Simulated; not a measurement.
# Ba4Cd4As6, r2SCAN: a self-consistent calculation at fixed positions

Program: an electronic-structure code (development build), plane waves with its own PAW datasets. The cell is strained, with displaced atoms. It was generated, and needn't be a real material.

## Input

Lengths are in Å, energies in eV and positions fractional. Keys for the starting density, mixing and convergence are left out.

```yaml
crystal:
  lattice:
    - [0.028585, 4.619364, -0.006938]
    - [8.744744, -2.255658, -0.003166]
    - [-0.9968, 2.318978, -10.305549]
  atoms:
    - { symbol: Ba, position: [0.265931, 0.869577, 0.332991] }
    - { symbol: Ba, position: [0.712735, 0.124269, 0.672697] }
    - { symbol: Ba, position: [0.395024, 0.732017, 0.955788] }
    - { symbol: Ba, position: [0.593662, 0.258632, 0.046284] }
    - { symbol: Cd, position: [0.043547, 0.764312, 0.687087] }
    - { symbol: Cd, position: [0.967039, 0.232228, 0.314711] }
    - { symbol: Cd, position: [0.395995, 0.476147, 0.651782] }
    - { symbol: Cd, position: [0.5823, 0.526291, 0.347021] }
    - { symbol: As, position: [0.075866, 0.023972, 0.885466] }
    - { symbol: As, position: [0.921055, 0.974204, 0.109733] }
    - { symbol: As, position: [0.165144, 0.509484, 0.198024] }
    - { symbol: As, position: [0.848381, 0.496383, 0.801785] }
    - { symbol: As, position: [0.377395, 0.231122, 0.459231] }
    - { symbol: As, position: [0.629618, 0.776685, 0.536383] }
kpoints:
  mp_grid: { grid: [4, 2, 2], shift: [0.5, 0.0, 0.5] }
magnetization:
  spin_polarized: false
scf:
  occupations: { method: fermi_dirac, width: 0.0585 }
  lower_state_search: "off"
hamiltonian:
  pseudopotentials: { kind: paw }
  xc: r2scan
basis:
  ecutwfc: 500
```

## Result

- Free energy: -86131.4020 eV per cell, -6152.2430 eV per atom (its zero depends on the PAW datasets)
- Energy extrapolated to zero smearing: -86131.4019 eV per cell
- Valence electrons: 210
- k-points at the start of the run: 8
- Spin: not polarised

Electrons near each atom are the smooth valence density's integral over a sphere (radii in Å: Ba 1.40, Cd 1.40, As 1.40). The spheres may overlap, only waves up to 11 Å⁻¹ are summed, and the values aren't ionic charges.

| Atom | Electrons |
|---|---|
| Ba 1 | 7.36 |
| Ba 2 | 7.36 |
| Ba 3 | 7.34 |
| Ba 4 | 7.34 |
| Cd 5 | 18.70 |
| Cd 6 | 18.70 |
| Cd 7 | 18.68 |
| Cd 8 | 18.68 |
| As 9 | 14.12 |
| As 10 | 14.11 |
| As 11 | 14.07 |
| As 12 | 14.08 |
| As 13 | 14.08 |
| As 14 | 14.08 |

Long-wave Fourier components of the smooth valence density, as its integral over the cell times exp(-iG·r), in electrons:

| h k l | d, Å | Re | Im |
|---|---|---|---|
| 0 0 1 | 10.303 | -25.3 | -0.02 |
| 0 1 0 | 8.717 | -19.4 | 1.11 |
| 0 1 -1 | 6.998 | 47.2 | -0.20 |
| 0 1 1 | 6.358 | -4.98 | 0.35 |
| 0 0 2 | 5.151 | -25.0 | 1.02 |
| 0 1 -2 | 4.636 | 9.39 | -0.37 |
| 1 0 0 | 4.397 | 11.3 | -3.35 |
| 1 -1 1 | 4.376 | 12.1 | -4.04 |
| 0 2 0 | 4.359 | 12.0 | -1.32 |
| 1 0 1 | 4.357 | 30.3 | 2.85 |
| 1 -1 0 | 4.326 | 33.6 | 2.43 |
| 0 1 2 | 4.258 | 51.2 | 0.04 |
| 0 2 -1 | 4.162 | 35.2 | -2.49 |
| 0 2 1 | 3.881 | 28.7 | -0.26 |

This state isn't known to be the ground state.
